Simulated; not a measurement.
# Au6Sn6Rb2, r2SCAN: a self-consistent calculation at fixed positions

Program: an electronic-structure code (development build), plane waves with its own PAW datasets. The cell is a slab in vacuum. It was generated, and needn't be a real material.

## Input

Lengths are in Å, energies in eV and positions fractional. Keys for the starting density, mixing and convergence are left out.

```yaml
crystal:
  lattice:
    - [12.121015, 0.0, 0.0]
    - [0.009765, 4.697341, 0.0]
    - [0.0, 0.0, 22.26726497]
  atoms:
    - { symbol: Au, position: [0.945691, 0.176962, 0.42309889] }
    - { symbol: Au, position: [0.652203, 0.717299, 0.53057347] }
    - { symbol: Au, position: [0.529538, 0.223505, 0.38172627] }
    - { symbol: Au, position: [0.397842, 0.281891, 0.489168] }
    - { symbol: Au, position: [0.076325, 0.712945, 0.59393334] }
    - { symbol: Au, position: [0.271566, 0.761051, 0.46662987] }
    - { symbol: Sn, position: [0.139664, 0.244735, 0.5262151] }
    - { symbol: Sn, position: [0.480808, 0.784322, 0.43451433] }
    - { symbol: Sn, position: [0.734034, 0.242165, 0.4565843] }
    - { symbol: Sn, position: [0.55688, 0.189868, 0.5685082] }
    - { symbol: Sn, position: [0.906293, 0.725962, 0.50133556] }
    - { symbol: Sn, position: [0.082267, 0.655764, 0.39294166] }
    - { symbol: Rb, position: [0.860442, 0.321594, 0.6075224] }
    - { symbol: Rb, position: [0.33375, 0.806432, 0.61827373] }
kpoints:
  mp_grid: { grid: [2, 4, 1], shift: [0.0, 0.5, 0.0] }
magnetization:
  spin_polarized: false
scf:
  occupations: { method: fermi_dirac }
  lower_state_search: "off"
hamiltonian:
  pseudopotentials: { kind: paw }
  xc: r2scan
efield:
  axis: 3
  dipole_correction: true
basis:
  ecutwfc: 500
```

## Result

- Free energy: -121766.9979 eV per cell, -8697.6427 eV per atom (its zero depends on the PAW datasets)
- Energy extrapolated to zero smearing: -121766.8949 eV per cell
- Valence electrons: 216
- k-points at the start of the run: 4
- Spin: not polarised

Electrons near each atom are the smooth valence density's integral over a sphere (radii in Å: Au 1.40, Sn 1.40, Rb 1.40). The spheres may overlap, only waves up to 11 Å⁻¹ are summed, and the values aren't ionic charges.

| Atom | Electrons |
|---|---|
| Au 1 | 17.84 |
| Au 2 | 17.87 |
| Au 3 | 17.88 |
| Au 4 | 17.92 |
| Au 5 | 17.84 |
| Au 6 | 17.87 |
| Sn 7 | 12.06 |
| Sn 8 | 12.33 |
| Sn 9 | 12.14 |
| Sn 10 | 12.26 |
| Sn 11 | 12.19 |
| Sn 12 | 12.04 |
| Rb 13 | 7.50 |
| Rb 14 | 7.48 |

Long-wave Fourier components of the smooth valence density, as its integral over the cell times exp(-iG·r), in electrons:

| h k l | d, Å | Re | Im |
|---|---|---|---|
| 0 0 1 | 22.267 | -192 | -10.9 |
| 1 0 0 | 12.121 | -6.91 | -7.01 |
| 0 0 2 | 11.134 | 131 | 17.9 |
| 1 0 1 | 10.646 | 8.84 | 13.6 |
| 1 0 -1 | 10.646 | 5.17 | -2.21 |
| 1 0 2 | 8.200 | -9.24 | -13.8 |
| 1 0 -2 | 8.200 | -6.13 | 8.34 |
| 0 0 3 | 7.422 | -60.2 | -19.0 |
| 1 0 3 | 6.330 | 8.05 | 7.99 |
| 1 0 -3 | 6.330 | 11.2 | -7.63 |
| 2 0 0 | 6.061 | 33.9 | -9.92 |
| 2 0 1 | 5.848 | -20.9 | -6.86 |
| 2 0 -1 | 5.848 | -29.9 | 21.0 |
| 0 0 4 | 5.567 | 4.82 | 15.3 |

This state isn't known to be the ground state.
